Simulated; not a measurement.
# Fe2Se2, a composed functional: a self-consistent calculation at fixed positions

Program: an electronic-structure code (development build), plane waves with its own PAW datasets. The cell matches entry 1010298 of the Crystallography Open Database, at 0.988 times its volume per atom.

## Input

Lengths are in Å, energies in eV and positions fractional. Keys for the starting density, mixing and convergence are left out.

```yaml
crystal:
  lattice:
    - [3.749906, 0.0, 0.0]
    - [0.0, 3.749906, 0.0]
    - [0.0, 0.0, 5.495878]
  atoms:
    - { symbol: Fe, position: [0.0, 0.0, 0.0], spin: 4.0 }
    - { symbol: Fe, position: [0.5, 0.5, 0.0], spin: -4.0 }
    - { symbol: Se, position: [0.0, 0.5, 0.26] }
    - { symbol: Se, position: [0.5, 0.0, 0.74] }
kpoints:
  mp_grid: { grid: [5, 5, 4], shift: [0, 0, 0] }
magnetization:
  spin_polarized: true
scf:
  occupations: { method: fermi_dirac }
hamiltonian:
  pseudopotentials: { kind: paw }
  xc:
    exchange: pbe
    correlation: pbe
    exx: { coeff: 0.298, omega: 0.309 }
basis:
  ecutwfc: 420
```

## Result

- Free energy: -19901.0214 eV per cell, -4975.2554 eV per atom (its zero depends on the PAW datasets)
- Energy extrapolated to zero smearing: -19901.0214 eV per cell
- Valence electrons: 64
- k-points at the start of the run: 18
- Spin: collinear
- Total spin moment of the cell: about 0.0 μB

Electrons near each atom are the smooth valence density's integral over a sphere (radii in Å: Fe 1.40, Se 1.40). The spheres may overlap, only waves up to 11 Å⁻¹ are summed, and the values aren't ionic charges. The spin moments are the program's own, from other spheres that don't overlap.

| Atom | Electrons | Spin moment, μB |
|---|---|---|
| Fe 1 | 15.89 | 3.10 |
| Fe 2 | 15.89 | -3.10 |
| Se 3 | 15.41 | 0.00 |
| Se 4 | 15.41 | 0.00 |

Long-wave Fourier components of the smooth valence density, as its integral over the cell times exp(-iG·r), in electrons:

| h k l | d, Å | Re | Im |
|---|---|---|---|
| 0 0 1 | 5.496 | 26.6 | 0.00 |
| 0 1 1 | 3.098 | 0.00 | 22.3 |
| 0 1 -1 | 3.098 | 0.00 | -22.3 |
| 1 0 1 | 3.098 | 0.00 | -22.3 |
| 1 0 -1 | 3.098 | 0.00 | 22.3 |
| 0 0 2 | 2.748 | 1.21 | 0.00 |
| 1 1 0 | 2.652 | 1.17 | 0.00 |
| 1 -1 0 | 2.652 | 1.17 | 0.00 |
| 1 1 1 | 2.388 | 20.8 | 0.00 |
| 1 1 -1 | 2.388 | 20.8 | 0.00 |
| 1 -1 1 | 2.388 | 20.8 | 0.00 |
| 1 -1 -1 | 2.388 | 20.8 | 0.00 |
| 0 1 2 | 2.216 | 0.00 | -1.95 |
| 0 1 -2 | 2.216 | 0.00 | 1.95 |

This state isn't known to be the ground state.
